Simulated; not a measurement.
# Fe6Ga6Sc, r2SCAN: a self-consistent calculation at fixed positions

Program: an electronic-structure code (development build), plane waves with its own PAW datasets. The cell is strained, with displaced atoms. It was generated, and needn't be a real material.

## Input

Lengths are in Å, energies in eV and positions fractional. Keys for the starting density, mixing and convergence are left out.

```yaml
crystal:
  lattice:
    - [-0.088265, -0.100434, 5.059612]
    - [4.136817, -4.356523, 2.541872]
    - [4.443328, 4.570157, -2.690436]
  atoms:
    - { symbol: Fe, position: [0.55322, 0.752967, 0.770212] }
    - { symbol: Fe, position: [0.490692, 0.227047, 0.252612] }
    - { symbol: Ga, position: [0.343045, 0.150952, 0.846042] }
    - { symbol: Ga, position: [0.702971, 0.821968, 0.169931] }
    - { symbol: Ga, position: [0.047983, 0.358465, 0.38472] }
    - { symbol: Ga, position: [0.077043, 0.715398, 0.73252] }
    - { symbol: Sc, position: [0.942609, 0.047704, 0.935754] }
    - { symbol: Ga, position: [0.334219, 0.646406, 0.326423] }
    - { symbol: Ga, position: [0.656048, 0.333221, 0.650099] }
    - { symbol: Fe, position: [0.47253, 0.992895, 0.48327] }
    - { symbol: Fe, position: [0.048404, 0.980763, 0.507061] }
    - { symbol: Fe, position: [0.588237, 0.504344, 0.028094] }
    - { symbol: Fe, position: [0.020491, 0.4702, 0.018307] }
kpoints:
  mp_grid: { grid: [4, 3, 3], shift: [0.0, 0.0, 0.5] }
magnetization:
  spin_polarized: false
scf:
  occupations: { method: fermi_dirac }
  lower_state_search: "off"
hamiltonian:
  pseudopotentials: { kind: paw }
  xc: r2scan
basis:
  ecutwfc: 500
```

## Result

- Free energy: -51792.6363 eV per cell, -3984.0489 eV per atom (its zero depends on the PAW datasets)
- Energy extrapolated to zero smearing: -51792.3133 eV per cell
- Valence electrons: 185
- k-points at the start of the run: 19
- Spin: not polarised

Electrons near each atom are the smooth valence density's integral over a sphere (radii in Å: Fe 1.40, Ga 1.40, Sc 1.40). The spheres may overlap, only waves up to 11 Å⁻¹ are summed, and the values aren't ionic charges.

| Atom | Electrons |
|---|---|
| Fe 1 | 15.93 |
| Fe 2 | 15.90 |
| Ga 3 | 12.29 |
| Ga 4 | 12.32 |
| Ga 5 | 12.06 |
| Ga 6 | 12.24 |
| Sc 7 | 9.72 |
| Ga 8 | 12.17 |
| Ga 9 | 12.21 |
| Fe 10 | 15.87 |
| Fe 11 | 15.95 |
| Fe 12 | 15.98 |
| Fe 13 | 16.10 |

Long-wave Fourier components of the smooth valence density, as its integral over the cell times exp(-iG·r), in electrons:

| h k l | d, Å | Re | Im |
|---|---|---|---|
| 0 0 1 | 6.298 | -0.02 | 0.82 |
| 0 1 0 | 6.000 | 0.56 | 0.02 |
| 1 1 -1 | 4.459 | -23.9 | -12.6 |
| 1 0 -1 | 4.418 | 1.99 | 9.99 |
| 0 1 -1 | 4.407 | -17.7 | -7.55 |
| 1 0 0 | 4.314 | -17.9 | -1.60 |
| 1 1 0 | 4.291 | -7.44 | -4.88 |
| 0 1 1 | 4.284 | -40.2 | 10.7 |
| 1 1 -2 | 3.215 | -2.76 | -12.1 |
| 1 0 -2 | 3.176 | -0.67 | -2.77 |
| 0 0 2 | 3.149 | 2.47 | 9.67 |
| 1 2 -1 | 3.087 | -7.30 | 9.45 |
| 1 0 1 | 3.062 | -1.48 | 19.9 |
| 1 -1 -1 | 3.047 | 2.39 | 2.12 |

This state isn't known to be the ground state.
